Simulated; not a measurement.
# O2Na5SNi, PBE: a self-consistent calculation at fixed positions

Program: an electronic-structure code (development build), plane waves with its own PAW datasets. The cell is strained, with displaced atoms. It was generated, and needn't be a real material.

## Input

Lengths are in Å, energies in eV and positions fractional. Keys for the starting density, mixing and convergence are left out.

```yaml
crystal:
  lattice:
    - [4.551592, 0.059733, 0.02372]
    - [0.059733, 4.563637, -0.003764]
    - [0.042147, -0.006689, 7.804996]
  atoms:
    - { symbol: O, position: [0.964674, 0.015421, 0.195765] }
    - { symbol: O, position: [0.989206, 0.014034, 0.793023] }
    - { symbol: Na, position: [0.04392, 0.506689, 0.242618] }
    - { symbol: Na, position: [0.492663, 0.994762, 0.240261] }
    - { symbol: Na, position: [0.021972, 0.497628, 0.755858] }
    - { symbol: Na, position: [0.510357, 0.012535, 0.756176] }
    - { symbol: S, position: [0.501852, 0.521968, 0.511675] }
    - { symbol: Na, position: [0.006978, 0.011433, 0.492176] }
    - { symbol: Ni, position: [0.004076, 0.964433, 0.996532], spin: 2.0 }
kpoints:
  mp_grid: { grid: [4, 4, 3], shift: [0.0, 0.5, 0.0] }
magnetization:
  spin_polarized: true
scf:
  occupations: { method: gaussian, width: 0.0403 }
hamiltonian:
  pseudopotentials: { kind: paw }
  xc: pbe
basis:
  ecutwfc: 420
```

## Result

- Free energy: -15312.2204 eV per cell, -1701.3578 eV per atom (its zero depends on the PAW datasets)
- Energy extrapolated to zero smearing: -15312.2204 eV per cell
- Valence electrons: 81
- k-points at the start of the run: 24
- Spin: collinear
- Total spin moment of the cell: about 1.0 μB

Electrons near each atom are the smooth valence density's integral over a sphere (radii in Å: O 0.95, Na 1.40, S 1.32, Ni 1.38). The spheres may overlap, only waves up to 11 Å⁻¹ are summed, and the values aren't ionic charges. The spin moments are the program's own, from other spheres that don't overlap.

| Atom | Electrons | Spin moment, μB |
|---|---|---|
| O 1 | 5.85 | 0.10 |
| O 2 | 5.82 | 0.11 |
| Na 3 | 8.36 | 0.00 |
| Na 4 | 8.40 | 0.00 |
| Na 5 | 8.41 | 0.00 |
| Na 6 | 8.41 | 0.00 |
| S 7 | 5.25 | 0.00 |
| Na 8 | 8.33 | 0.00 |
| Ni 9 | 19.61 | 0.66 |

Long-wave Fourier components of the smooth valence density, as its integral over the cell times exp(-iG·r), in electrons:

| h k l | d, Å | Re | Im |
|---|---|---|---|
| 0 0 1 | 7.805 | 8.33 | 0.54 |
| 0 1 0 | 4.562 | 29.5 | 2.47 |
| 1 0 0 | 4.550 | 29.4 | -2.11 |
| 1 0 1 | 3.949 | 13.6 | 0.33 |
| 0 1 -1 | 3.942 | 13.5 | 3.33 |
| 0 1 1 | 3.936 | 15.6 | 2.88 |
| 1 0 -1 | 3.913 | 15.7 | 0.09 |
| 0 0 2 | 3.902 | -11.5 | -0.26 |
| 1 1 0 | 3.265 | 6.04 | 5.43 |
| 1 -1 0 | 3.180 | 5.32 | 1.79 |
| 1 1 1 | 3.019 | 5.76 | 4.13 |
| 1 1 -1 | 3.005 | 5.09 | 4.06 |
| 1 0 2 | 2.978 | 10.7 | 2.23 |
| 0 1 -2 | 2.968 | 9.75 | 2.85 |

This state isn't known to be the ground state.
